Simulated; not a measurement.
# Sn5Ni6Yb3, r2SCAN: a self-consistent calculation at fixed positions

Program: an electronic-structure code (development build), plane waves with its own PAW datasets. The cell is a known structure type with other elements put in, then strained and with its atoms displaced. It was generated, and needn't be a real material.

## Input

Lengths are in Å, energies in eV and positions fractional. Keys for the starting density, mixing and convergence are left out.

```yaml
crystal:
  lattice:
    - [-2.055858, 4.676695, 6.125966]
    - [4.181654, 0.027001, 0.003099]
    - [2.116689, 4.764433, -6.172531]
  atoms:
    - { symbol: Sn, position: [0.677226, 0.333246, 0.002947] }
    - { symbol: Sn, position: [0.982847, 0.347516, 0.334499] }
    - { symbol: Sn, position: [0.322497, 0.665396, 0.954292] }
    - { symbol: Sn, position: [0.004261, 0.638581, 0.686665] }
    - { symbol: Ni, position: [0.703378, 0.51166, 0.691857] }
    - { symbol: Ni, position: [0.311898, 0.536857, 0.316169] }
    - { symbol: Yb, position: [0.309785, 0.341828, 0.673907] }
    - { symbol: Yb, position: [0.671008, 0.664271, 0.302623] }
    - { symbol: Sn, position: [0.493157, 0.971875, 0.492719] }
    - { symbol: Ni, position: [0.427399, 0.13852, 0.149624] }
    - { symbol: Ni, position: [0.857582, 0.09906, 0.598973] }
    - { symbol: Ni, position: [0.60744, 0.915281, 0.855196] }
    - { symbol: Ni, position: [0.167403, 0.903844, 0.386254] }
    - { symbol: Yb, position: [0.978999, 0.948803, 0.005502] }
kpoints:
  mp_grid: { grid: [3, 5, 3], shift: [0.0, 0.0, 0.5] }
magnetization:
  spin_polarized: false
scf:
  occupations: { method: gaussian, width: 0.0137 }
  lower_state_search: standard
hamiltonian:
  pseudopotentials: { kind: paw }
  xc: r2scan
basis:
  ecutwfc: 500
```

## Result

- Free energy: -106686.6278 eV per cell, -7620.4734 eV per atom (its zero depends on the PAW datasets)
- Energy extrapolated to zero smearing: -106686.6272 eV per cell
- Valence electrons: 250
- k-points at the start of the run: 23
- Spin: not polarised

Electrons near each atom are the smooth valence density's integral over a sphere (radii in Å: Sn 1.40, Ni 1.38, Yb 1.40). The spheres may overlap, only waves up to 11 Å⁻¹ are summed, and the values aren't ionic charges.

| Atom | Electrons |
|---|---|
| Sn 1 | 12.74 |
| Sn 2 | 12.58 |
| Sn 3 | 12.52 |
| Sn 4 | 12.65 |
| Ni 5 | 17.89 |
| Ni 6 | 17.82 |
| Yb 7 | 22.20 |
| Yb 8 | 22.15 |
| Sn 9 | 12.57 |
| Ni 10 | 17.83 |
| Ni 11 | 17.99 |
| Ni 12 | 18.04 |
| Ni 13 | 17.92 |
| Yb 14 | 22.03 |

Long-wave Fourier components of the smooth valence density, as its integral over the cell times exp(-iG·r), in electrons:

| h k l | d, Å | Re | Im |
|---|---|---|---|
| 0 0 1 | 7.525 | -13.7 | 0.22 |
| 1 0 0 | 7.454 | -16.3 | 4.47 |
| 1 0 -1 | 6.151 | 11.8 | 3.65 |
| 1 0 1 | 4.720 | -28.2 | 14.1 |
| 0 1 0 | 3.961 | 3.38 | 8.01 |
| 1 -1 -1 | 3.957 | 9.09 | -8.95 |
| 0 1 1 | 3.842 | 27.5 | 1.23 |
| 1 -1 0 | 3.805 | 19.8 | 1.13 |
| 1 0 -2 | 3.775 | 9.63 | 4.49 |
| 0 0 2 | 3.763 | -13.5 | 4.30 |
| 2 0 -1 | 3.747 | 26.3 | 4.56 |
| 2 0 0 | 3.727 | -10.5 | 5.50 |
| 1 -1 -2 | 3.262 | 9.56 | 14.5 |
| 1 1 0 | 3.255 | 6.78 | 7.28 |

This state isn't known to be the ground state.
